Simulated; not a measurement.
# Li8Pt8Ga16, r2SCAN: a self-consistent calculation at fixed positions

Program: an electronic-structure code (development build), plane waves with its own PAW datasets. The cell is strained, with displaced atoms. It was generated, and needn't be a real material.

## Input

Lengths are in Å, energies in eV and positions fractional. Keys for the starting density, mixing and convergence are left out.

```yaml
crystal:
  lattice:
    - [0.10544, 6.313221, 6.130572]
    - [9.055903, -3.030473, 0.032022]
    - [6.145636, 6.386047, 0.032613]
  atoms:
    - { symbol: Li, position: [0.003897, 0.000702, 0.996798] }
    - { symbol: Li, position: [0.987804, 0.990253, 0.500315] }
    - { symbol: Li, position: [0.491925, 0.493053, 0.253215] }
    - { symbol: Li, position: [0.501673, 0.493437, 0.75024] }
    - { symbol: Li, position: [0.486448, 0.988561, 0.027726] }
    - { symbol: Li, position: [0.51446, 0.004502, 0.476142] }
    - { symbol: Li, position: [0.007983, 0.504808, 0.245709] }
    - { symbol: Li, position: [0.005096, 0.492689, 0.761661] }
    - { symbol: Pt, position: [0.505843, 0.248983, 0.123874] }
    - { symbol: Pt, position: [0.509855, 0.260773, 0.618487] }
    - { symbol: Pt, position: [0.001519, 0.760486, 0.377406] }
    - { symbol: Pt, position: [0.018039, 0.759796, 0.86685] }
    - { symbol: Pt, position: [0.992545, 0.240765, 0.137811] }
    - { symbol: Pt, position: [0.998658, 0.245252, 0.621739] }
    - { symbol: Pt, position: [0.5032, 0.742619, 0.375179] }
    - { symbol: Pt, position: [0.500188, 0.753565, 0.879498] }
    - { symbol: Ga, position: [0.246447, 0.123093, 0.057569] }
    - { symbol: Ga, position: [0.240249, 0.128059, 0.546061] }
    - { symbol: Ga, position: [0.753081, 0.614126, 0.310112] }
    - { symbol: Ga, position: [0.749922, 0.622774, 0.812821] }
    - { symbol: Ga, position: [0.740424, 0.137107, 0.059681] }
    - { symbol: Ga, position: [0.758827, 0.126579, 0.563142] }
    - { symbol: Ga, position: [0.233998, 0.617002, 0.319861] }
    - { symbol: Ga, position: [0.260578, 0.630066, 0.814567] }
    - { symbol: Ga, position: [0.742893, 0.372583, 0.201405] }
    - { symbol: Ga, position: [0.723918, 0.35811, 0.704958] }
    - { symbol: Ga, position: [0.237778, 0.877767, 0.446345] }
    - { symbol: Ga, position: [0.238003, 0.875699, 0.956845] }
    - { symbol: Ga, position: [0.239133, 0.360557, 0.199827] }
    - { symbol: Ga, position: [0.238513, 0.376227, 0.692925] }
    - { symbol: Ga, position: [0.760129, 0.883201, 0.432385] }
    - { symbol: Ga, position: [0.751303, 0.884016, 0.941963] }
kpoints:
  mp_grid: { grid: [3, 3, 3], shift: [0.0, 0.0, 0.0] }
magnetization:
  spin_polarized: false
scf:
  occupations: { method: methfessel_paxton, width: 0.0312 }
  lower_state_search: "off"
hamiltonian:
  pseudopotentials: { kind: paw }
  xc: r2scan
basis:
  ecutwfc: 500
```

## Result

- Free energy: -162599.3475 eV per cell, -5081.2296 eV per atom (its zero depends on the PAW datasets)
- Energy extrapolated to zero smearing: -162599.3479 eV per cell
- Valence electrons: 376
- k-points at the start of the run: 14
- Spin: not polarised

Electrons near each atom are the smooth valence density's integral over a sphere (radii in Å: Li 1.40, Pt 1.40, Ga 1.40). The spheres may overlap, only waves up to 11 Å⁻¹ are summed, and the values aren't ionic charges.

| Atom | Electrons |
|---|---|
| Li 1 | 2.92 |
| Li 2 | 3.10 |
| Li 3 | 2.92 |
| Li 4 | 2.94 |
| Li 5 | 3.01 |
| Li 6 | 2.93 |
| Li 7 | 3.00 |
| Li 8 | 2.92 |
| Pt 9 | 17.22 |
| Pt 10 | 17.16 |
| Pt 11 | 17.20 |
| Pt 12 | 17.12 |
| Pt 13 | 17.16 |
| Pt 14 | 17.22 |
| Pt 15 | 17.03 |
| Pt 16 | 17.11 |
| Ga 17 | 12.18 |
| Ga 18 | 12.15 |
| Ga 19 | 12.16 |
| Ga 20 | 12.09 |
| Ga 21 | 12.16 |
| Ga 22 | 12.16 |
| Ga 23 | 12.11 |
| Ga 24 | 12.09 |
| Ga 25 | 12.11 |
| Ga 26 | 12.13 |
| Ga 27 | 12.14 |
| Ga 28 | 12.11 |
| Ga 29 | 12.13 |
| Ga 30 | 12.11 |
| Ga 31 | 12.17 |
| Ga 32 | 12.13 |

Long-wave Fourier components of the smooth valence density, as its integral over the cell times exp(-iG·r), in electrons:

| h k l | d, Å | Re | Im |
|---|---|---|---|
| 1 0 1 | 7.621 | -4.13 | -2.18 |
| 0 1 1 | 7.377 | -0.32 | 0.41 |
| 0 1 0 | 7.065 | 3.38 | -4.38 |
| 1 -1 0 | 7.039 | 1.26 | -2.10 |
| 1 0 0 | 6.122 | 3.29 | 0.67 |
| 0 0 1 | 5.701 | -1.84 | -3.73 |
| 1 1 1 | 5.647 | -3.19 | 3.03 |
| 1 -1 1 | 4.814 | -6.56 | -2.26 |
| 0 2 1 | 4.660 | -2.93 | -2.14 |
| 1 1 2 | 4.428 | 0.59 | -2.14 |
| 1 -2 0 | 4.313 | 0.46 | -0.23 |
| 2 -1 1 | 4.210 | -1.05 | -1.66 |
| 2 0 1 | 4.187 | 0.48 | -0.21 |
| 1 -1 -1 | 4.126 | -2.96 | -1.10 |

This state isn't known to be the ground state.
